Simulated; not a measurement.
# SnH3F, HSE06: a self-consistent calculation at fixed positions

Program: an electronic-structure code (development build), plane waves with its own PAW datasets. The system is an isolated atom, molecule or cluster in a periodic box.

## Input

Lengths are in Å, energies in eV and positions fractional. Keys for the starting density, mixing and convergence are left out.

```yaml
crystal:
  lattice:
    - [11.78326, 0.0, 0.0]
    - [0.0, 12.2518, 0.0]
    - [0.0, 0.0, 12.061893]
  atoms:
    - { symbol: Sn, position: [0.471095687, 0.505740538, 0.449122384] }
    - { symbol: H, position: [0.39875033, 0.381464236, 0.431485434] }
    - { symbol: H, position: [0.396632465, 0.618535764, 0.387470165] }
    - { symbol: H, position: [0.603367535, 0.512527293, 0.391115278] }
    - { symbol: F, position: [0.472583477, 0.548028793, 0.612529835] }
kpoints:
  mp_grid: { grid: [1, 1, 1], shift: [0, 0, 0] }
magnetization:
  spin_polarized: false
scf:
  occupations: { method: fermi_dirac, width: 0.0632 }
hamiltonian:
  pseudopotentials: { kind: paw }
  xc: hse06
basis:
  ecutwfc: 420
```

## Result

- Free energy: -6882.9448 eV per cell, -1376.5890 eV per atom (its zero depends on the PAW datasets)
- Valence electrons: 24
- k-points at the start of the run: 1
- Spin: not polarised

Electrons near each atom are the smooth valence density's integral over a sphere (radii in Å: Sn 1.40, H 0.66, F 0.96). The spheres may overlap, only waves up to 11 Å⁻¹ are summed, and the values aren't ionic charges.

| Atom | Electrons |
|---|---|
| Sn 1 | 12.40 |
| H 2 | 0.63 |
| H 3 | 0.62 |
| H 4 | 0.65 |
| F 5 | 6.69 |

Long-wave Fourier components of the smooth valence density, as its integral over the cell times exp(-iG·r), in electrons:

| h k l | d, Å | Re | Im |
|---|---|---|---|
| 0 1 0 | 12.252 | -22.4 | 2.73 |
| 0 0 1 | 12.062 | -20.3 | -1.15 |
| 1 0 0 | 11.783 | -22.3 | -4.20 |
| 0 1 1 | 8.595 | 18.0 | -1.04 |
| 0 1 -1 | 8.595 | 20.0 | -2.97 |
| 1 1 0 | 8.493 | 21.3 | 1.11 |
| 1 -1 0 | 8.493 | 20.5 | 6.30 |
| 1 0 1 | 8.429 | 18.7 | 4.29 |
| 1 0 -1 | 8.429 | 19.0 | 2.90 |
| 1 1 1 | 6.944 | -16.9 | -1.72 |
| 1 1 -1 | 6.944 | -19.1 | -0.81 |
| 1 -1 1 | 6.944 | -18.5 | -5.83 |
| 1 -1 -1 | 6.944 | -16.5 | -4.40 |
| 0 2 0 | 6.126 | 18.3 | -4.91 |

This state isn't known to be the ground state.
